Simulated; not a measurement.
# I6Pr2B4, PBE: a self-consistent calculation at fixed positions

Program: an electronic-structure code (development build), plane waves with its own PAW datasets. The cell is disordered. It was generated, and needn't be a real material.

## Input

Lengths are in Å, energies in eV and positions fractional. Keys for the starting density, mixing and convergence are left out.

```yaml
crystal:
  lattice:
    - [7.347683, -1.075777, 0.499244]
    - [-0.308252, 6.524449, 1.044881]
    - [-1.71641, -0.526214, 7.368255]
  atoms:
    - { symbol: I, position: [0.358825, 0.077919, 0.433164] }
    - { symbol: I, position: [0.995266, 0.256204, 0.451343] }
    - { symbol: I, position: [0.388025, 0.524131, 0.561394] }
    - { symbol: I, position: [0.696763, 0.284955, 0.757029] }
    - { symbol: I, position: [0.460028, 0.895772, 0.93385] }
    - { symbol: I, position: [0.54954, 0.521838, 0.201058] }
    - { symbol: Pr, position: [0.020068, 0.746542, 0.670276] }
    - { symbol: Pr, position: [0.134266, 0.214658, 0.998149] }
    - { symbol: B, position: [0.781734, 0.8966, 0.304002] }
    - { symbol: B, position: [0.972546, 0.566495, 0.170151] }
    - { symbol: B, position: [0.743177, 0.219196, 0.140335] }
    - { symbol: B, position: [0.629033, 0.888231, 0.633058] }
kpoints:
  mp_grid: { grid: [3, 3, 3], shift: [0.5, 0.5, 0.0] }
magnetization:
  spin_polarized: false
scf:
  occupations: { method: fermi_dirac }
  lower_state_search: "off"
hamiltonian:
  pseudopotentials: { kind: paw }
  xc: pbe
basis:
  ecutwfc: 420
```

## Result

- Free energy: -59556.1932 eV per cell, -4963.0161 eV per atom (its zero depends on the PAW datasets)
- Energy extrapolated to zero smearing: -59555.5496 eV per cell
- Valence electrons: 140
- k-points at the start of the run: 14
- Spin: not polarised

Electrons near each atom are the smooth valence density's integral over a sphere (radii in Å: I 1.40, Pr 1.40, B 1.15). The spheres may overlap, only waves up to 11 Å⁻¹ are summed, and the values aren't ionic charges.

| Atom | Electrons |
|---|---|
| I 1 | 15.08 |
| I 2 | 15.05 |
| I 3 | 15.10 |
| I 4 | 15.07 |
| I 5 | 15.06 |
| I 6 | 15.02 |
| Pr 7 | 10.27 |
| Pr 8 | 10.28 |
| B 9 | 2.02 |
| B 10 | 1.98 |
| B 11 | 2.07 |
| B 12 | 2.06 |

Long-wave Fourier components of the smooth valence density, as its integral over the cell times exp(-iG·r), in electrons:

| h k l | d, Å | Re | Im |
|---|---|---|---|
| 0 0 1 | 7.481 | -17.7 | 6.65 |
| 1 0 0 | 7.258 | -21.5 | -7.94 |
| 0 1 0 | 6.493 | -4.24 | -21.1 |
| 1 0 -1 | 5.597 | -3.85 | 7.35 |
| 1 -1 0 | 5.297 | -1.33 | 4.61 |
| 0 1 1 | 5.086 | 3.15 | 14.5 |
| 1 0 1 | 4.892 | -12.7 | 12.5 |
| 0 1 -1 | 4.739 | 11.2 | 4.00 |
| 1 -1 -1 | 4.680 | -11.2 | 23.6 |
| 1 1 0 | 4.483 | 9.00 | -21.3 |
| 1 -1 1 | 4.037 | -3.50 | -22.4 |
| 1 1 -1 | 3.904 | 9.52 | -17.8 |
| 1 1 1 | 3.789 | -19.8 | -2.75 |
| 0 0 2 | 3.740 | 13.3 | 0.73 |

This state isn't known to be the ground state.
